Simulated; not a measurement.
# BaGaSiPSe8, BLYP: a self-consistent calculation at fixed positions

Program: an electronic-structure code (development build), plane waves with its own PAW datasets. The cell is a crystal's, with a point defect. It was generated, and needn't be a real material.

## Input

Lengths are in Å, energies in eV and positions fractional. Keys for the starting density, mixing and convergence are left out.

```yaml
crystal:
  lattice:
    - [5.033849, 3.338745, -0.066462]
    - [4.909951, -3.144735, 0.007357]
    - [0.816534, 0.12556, -9.795299]
  atoms:
    - { symbol: Ba, position: [0.010919, 0.974775, 0.006796] }
    - { symbol: Ga, position: [0.980838, 0.001006, 0.500214] }
    - { symbol: Si, position: [0.631857, 0.657071, 0.707988] }
    - { symbol: P, position: [0.413038, 0.331748, 0.295673] }
    - { symbol: Se, position: [0.760415, 0.252226, 0.705583] }
    - { symbol: Se, position: [0.721146, 0.252281, 0.313986] }
    - { symbol: Se, position: [0.247324, 0.716297, 0.32148] }
    - { symbol: Se, position: [0.27274, 0.817963, 0.692441] }
    - { symbol: Se, position: [0.817121, 0.740221, 0.549208] }
    - { symbol: Se, position: [0.257452, 0.258486, 0.441204] }
    - { symbol: Se, position: [0.697804, 0.688142, 0.893663] }
    - { symbol: Se, position: [0.295759, 0.348625, 0.12776] }
kpoints:
  mp_grid: { grid: [3, 4, 2], shift: [0.0, 0.0, 0.0] }
magnetization:
  spin_polarized: false
scf:
  occupations: { method: fermi_dirac }
  lower_state_search: "off"
hamiltonian:
  pseudopotentials: { kind: paw }
  xc: blyp
total_charge: 1
basis:
  ecutwfc: 420
```

## Result

- Free energy: -55000.1426 eV per cell, -4583.3452 eV per atom (its zero depends on the PAW datasets)
- Energy extrapolated to zero smearing: -55000.0099 eV per cell
- Valence electrons: 159
- k-points at the start of the run: 14
- Spin: not polarised

Electrons near each atom are the smooth valence density's integral over a sphere (radii in Å: Ba 1.40, Ga 1.40, Si 1.40, P 1.39, Se 1.40). The spheres may overlap, only waves up to 11 Å⁻¹ are summed, and the values aren't ionic charges.

| Atom | Electrons |
|---|---|
| Ba 1 | 7.26 |
| Ga 2 | 12.43 |
| Si 3 | 5.32 |
| P 4 | 8.62 |
| Se 5 | 15.13 |
| Se 6 | 15.78 |
| Se 7 | 15.27 |
| Se 8 | 15.30 |
| Se 9 | 15.54 |
| Se 10 | 15.66 |
| Se 11 | 15.33 |
| Se 12 | 15.56 |

Long-wave Fourier components of the smooth valence density, as its integral over the cell times exp(-iG·r), in electrons:

| h k l | d, Å | Re | Im |
|---|---|---|---|
| 0 0 1 | 9.788 | -34.4 | -2.44 |
| 1 0 0 | 5.514 | 6.20 | -0.45 |
| 0 1 0 | 5.332 | 1.99 | 0.20 |
| 1 0 1 | 4.951 | -43.0 | 5.87 |
| 1 1 0 | 4.950 | 23.2 | 7.66 |
| 0 0 2 | 4.894 | -3.68 | 5.19 |
| 0 1 1 | 4.741 | -41.0 | 12.4 |
| 1 0 -1 | 4.670 | 16.2 | -2.05 |
| 0 1 -1 | 4.626 | 15.2 | -8.11 |
| 1 1 1 | 4.583 | 17.3 | -6.22 |
| 1 1 -1 | 4.268 | -41.0 | -5.08 |
| 1 0 2 | 3.791 | 14.6 | -3.31 |
| 0 1 2 | 3.659 | 8.92 | 4.88 |
| 1 1 2 | 3.645 | -30.5 | 7.09 |

This state isn't known to be the ground state.
